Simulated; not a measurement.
# OsSe2, PBE with spin-orbit coupling: a self-consistent calculation at fixed positions

Program: an electronic-structure code (development build), plane waves with its own PAW datasets. The cell is a known structure type with other elements put in, at an estimated volume. It was generated, and needn't be a real material.

## Input

Lengths are in Å, energies in eV and positions fractional. Keys for the starting density, mixing and convergence are left out.

```yaml
crystal:
  lattice:
    - [1.85835298, 3.21875767, 0.0]
    - [-1.85835298, 3.21875767, 0.0]
    - [0.0, 0.0, 6.05946515]
  atoms:
    - { symbol: Os, position: [0.0, 0.0, 0.0], spin: 2, spin_axis: [0.5, 0.86603, 0.0] }
    - { symbol: Se, position: [0.3333, 0.3334, 0.25] }
    - { symbol: Se, position: [0.6667, 0.6666, 0.75] }
kpoints:
  mp_grid: { grid: [6, 6, 3], shift: [0.0, 0.0, 0.5] }
magnetization:
  noncollinear: true
  spin_orbit: true
scf:
  occupations: { method: fermi_dirac }
hamiltonian:
  pseudopotentials: { kind: paw_fr }
  xc: pbe
basis:
  ecutwfc: 420
```

## Result

- Free energy: -22351.8863 eV per cell, -7450.6288 eV per atom (its zero depends on the PAW datasets)
- Energy extrapolated to zero smearing: -22351.8292 eV per cell
- Valence electrons: 48
- k-points at the start of the run: 56
- Spin: spinor wavefunctions
- Total spin moment of the cell: about (-0.1, -0.2, 0.0) μB

Electrons near each atom are the smooth valence density's integral over a sphere (radii in Å: Os 1.40, Se 1.40). The spheres may overlap, only waves up to 11 Å⁻¹ are summed, and the values aren't ionic charges. The spin moments are the program's own, under a smooth weight round each atom that overlaps its neighbours', so an atom can show some of a neighbour's spin and they needn't add up to the total.

| Atom | Electrons | Spin moment (x, y, z), μB |
|---|---|---|
| Os 1 | 14.55 | -0.10, -0.16, 0.00 |
| Se 2 | 14.98 | -0.01, -0.01, 0.00 |
| Se 3 | 14.98 | -0.01, -0.01, 0.00 |

Long-wave Fourier components of the smooth valence density, as the integral over the cell of the density times exp(-iG·r), in electrons:

| h k l | d, Å | Re | Im |
|---|---|---|---|
| 0 0 1 | 6.059 | 13.7 | 0.00 |
| 0 1 0 | 3.219 | -1.66 | 0.00 |
| 1 0 0 | 3.219 | -1.65 | 0.00 |
| 1 1 0 | 3.219 | -1.65 | 0.00 |
| 0 0 2 | 3.030 | -12.7 | 0.00 |
| 0 1 1 | 2.843 | -9.60 | 0.00 |
| 0 1 -1 | 2.843 | 26.6 | 0.00 |
| 1 0 1 | 2.843 | -9.61 | 0.00 |
| 1 0 -1 | 2.843 | 26.6 | 0.00 |
| 1 1 1 | 2.843 | 26.6 | 0.00 |
| 1 1 -1 | 2.843 | -9.61 | 0.00 |
| 0 1 2 | 2.206 | 14.6 | 0.00 |
| 0 1 -2 | 2.206 | 14.5 | 0.00 |
| 1 0 2 | 2.206 | 14.6 | 0.00 |

This state isn't known to be the ground state.
